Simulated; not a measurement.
# In2Ge2O7, a composed functional: a self-consistent calculation at fixed positions

Program: an electronic-structure code (development build), plane waves with its own PAW datasets. The cell matches entry 8100988 of the Crystallography Open Database, at 0.964 times its volume per atom.

## Input

Lengths are in Å, energies in eV and positions fractional. Keys for the starting density, mixing and convergence are left out.

```yaml
crystal:
  lattice:
    - [3.28265269, 4.33258794, 0.0]
    - [3.28265269, -4.33258794, 0.0]
    - [1.05136743, 0.0, -4.74240839]
  atoms:
    - { symbol: In, position: [0.30714, 0.69286, 0.0] }
    - { symbol: In, position: [0.69286, 0.30714, 0.0] }
    - { symbol: Ge, position: [0.23254, 0.23254, 0.59248] }
    - { symbol: Ge, position: [0.76746, 0.76746, 0.40752] }
    - { symbol: O, position: [0.0, 0.0, 0.5] }
    - { symbol: O, position: [0.4084, 0.4084, 0.2718] }
    - { symbol: O, position: [0.5916, 0.5916, 0.7282] }
    - { symbol: O, position: [0.4049, 0.0733, 0.7879] }
    - { symbol: O, position: [0.9267, 0.5951, 0.2121] }
    - { symbol: O, position: [0.5951, 0.9267, 0.2121] }
    - { symbol: O, position: [0.0733, 0.4049, 0.7879] }
kpoints:
  mp_grid: { grid: [4, 4, 4], shift: [0.5, 0.5, 0.0] }
magnetization:
  spin_polarized: false
scf:
  occupations: { method: fermi_dirac }
  lower_state_search: "off"
hamiltonian:
  pseudopotentials: { kind: paw }
  xc: { exchange: { pbe: 0.61, slater: 0.39 }, correlation: pbesol }
basis:
  ecutwfc: 420
```

## Result

- Free energy: -23500.0319 eV per cell, -2136.3665 eV per atom (its zero depends on the PAW datasets)
- Energy extrapolated to zero smearing: -23500.0319 eV per cell
- Valence electrons: 96
- k-points at the start of the run: 22
- Spin: not polarised

Electrons near each atom are the smooth valence density's integral over a sphere (radii in Å: In 1.40, Ge 1.40, O 0.95). The spheres may overlap, only waves up to 11 Å⁻¹ are summed, and the values aren't ionic charges.

| Atom | Electrons |
|---|---|
| In 1 | 11.74 |
| In 2 | 11.74 |
| Ge 3 | 15.50 |
| Ge 4 | 15.50 |
| O 5 | 5.95 |
| O 6 | 5.82 |
| O 7 | 5.82 |
| O 8 | 5.79 |
| O 9 | 5.79 |
| O 10 | 5.79 |
| O 11 | 5.79 |

Long-wave Fourier components of the smooth valence density, as its integral over the cell times exp(-iG·r), in electrons:

| h k l | d, Å | Re | Im |
|---|---|---|---|
| 0 1 0 | 5.153 | -7.63 | 0.00 |
| 1 0 0 | 5.153 | -7.63 | 0.00 |
| 0 0 1 | 4.742 | -1.10 | 0.00 |
| 1 -1 0 | 4.333 | 13.4 | 0.00 |
| 0 1 1 | 3.838 | 4.06 | 0.00 |
| 1 0 1 | 3.838 | 4.06 | 0.00 |
| 0 1 -1 | 3.221 | -25.7 | 0.00 |
| 1 0 -1 | 3.221 | -25.7 | 0.00 |
| 1 1 0 | 3.205 | -13.5 | 0.00 |
| 1 -1 1 | 3.199 | -36.3 | 0.00 |
| 1 -1 -1 | 3.199 | -36.3 | 0.00 |
| 1 1 1 | 2.970 | 33.7 | 0.00 |
| 1 -2 0 | 2.633 | 9.82 | 0.00 |
| 2 -1 0 | 2.633 | 9.82 | 0.00 |

This state isn't known to be the ground state.
